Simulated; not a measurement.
# AgZn2Sm, PBEsol: a self-consistent calculation at fixed positions

Program: an electronic-structure code (development build), plane waves with its own PAW datasets. The cell is a known structure type with other elements put in, then strained and with its atoms displaced. It was generated, and needn't be a real material.

## Input

Lengths are in Å, energies in eV and positions fractional. Keys for the starting density, mixing and convergence are left out.

```yaml
crystal:
  lattice:
    - [0.095483, 3.521244, 3.497141]
    - [3.638235, 0.010555, 3.582069]
    - [3.581564, 3.549501, 0.067226]
  atoms:
    - { symbol: Ag, position: [0.998771, 0.007066, 0.98922] }
    - { symbol: Zn, position: [0.248761, 0.243586, 0.250245] }
    - { symbol: Zn, position: [0.753769, 0.747752, 0.745358] }
    - { symbol: Sm, position: [0.504601, 0.497712, 0.50468] }
kpoints:
  mp_grid: { grid: [5, 4, 5], shift: [0.5, 0.5, 0.0] }
magnetization:
  spin_polarized: false
scf:
  occupations: { method: fermi_dirac }
  lower_state_search: "off"
hamiltonian:
  pseudopotentials: { kind: paw }
  xc: pbesol
basis:
  ecutwfc: 420
```

## Result

- Free energy: -22225.0020 eV per cell, -5556.2505 eV per atom (its zero depends on the PAW datasets)
- Energy extrapolated to zero smearing: -22224.5692 eV per cell
- Valence electrons: 59
- k-points at the start of the run: 50
- Spin: not polarised

Electrons near each atom are the smooth valence density's integral over a sphere (radii in Å: Ag 1.40, Zn 1.40, Sm 1.40). The spheres may overlap, only waves up to 11 Å⁻¹ are summed, and the values aren't ionic charges.

| Atom | Electrons |
|---|---|
| Ag 1 | 17.96 |
| Zn 2 | 11.10 |
| Zn 3 | 11.10 |
| Sm 4 | 13.69 |

Long-wave Fourier components of the smooth valence density, as its integral over the cell times exp(-iG·r), in electrons:

| h k l | d, Å | Re | Im |
|---|---|---|---|
| 1 1 1 | 4.145 | 3.78 | 0.96 |
| 0 1 0 | 4.129 | 4.29 | -0.83 |
| 0 0 1 | 4.041 | 3.75 | 1.34 |
| 1 0 0 | 3.998 | 4.40 | 0.43 |
| 0 1 1 | 3.559 | 5.74 | -0.58 |
| 1 0 1 | 3.530 | 5.60 | 0.36 |
| 1 1 0 | 3.503 | 5.60 | -1.01 |
| 1 2 1 | 2.553 | 33.5 | 0.56 |
| 1 1 2 | 2.521 | 33.0 | 1.26 |
| 0 1 -1 | 2.493 | 32.7 | -0.70 |
| 1 -1 0 | 2.493 | 32.7 | -0.27 |
| 2 1 1 | 2.480 | 32.6 | 0.28 |
| 1 0 -1 | 2.445 | 32.2 | -0.95 |
| 1 2 2 | 2.173 | 3.49 | 0.86 |

This state isn't known to be the ground state.
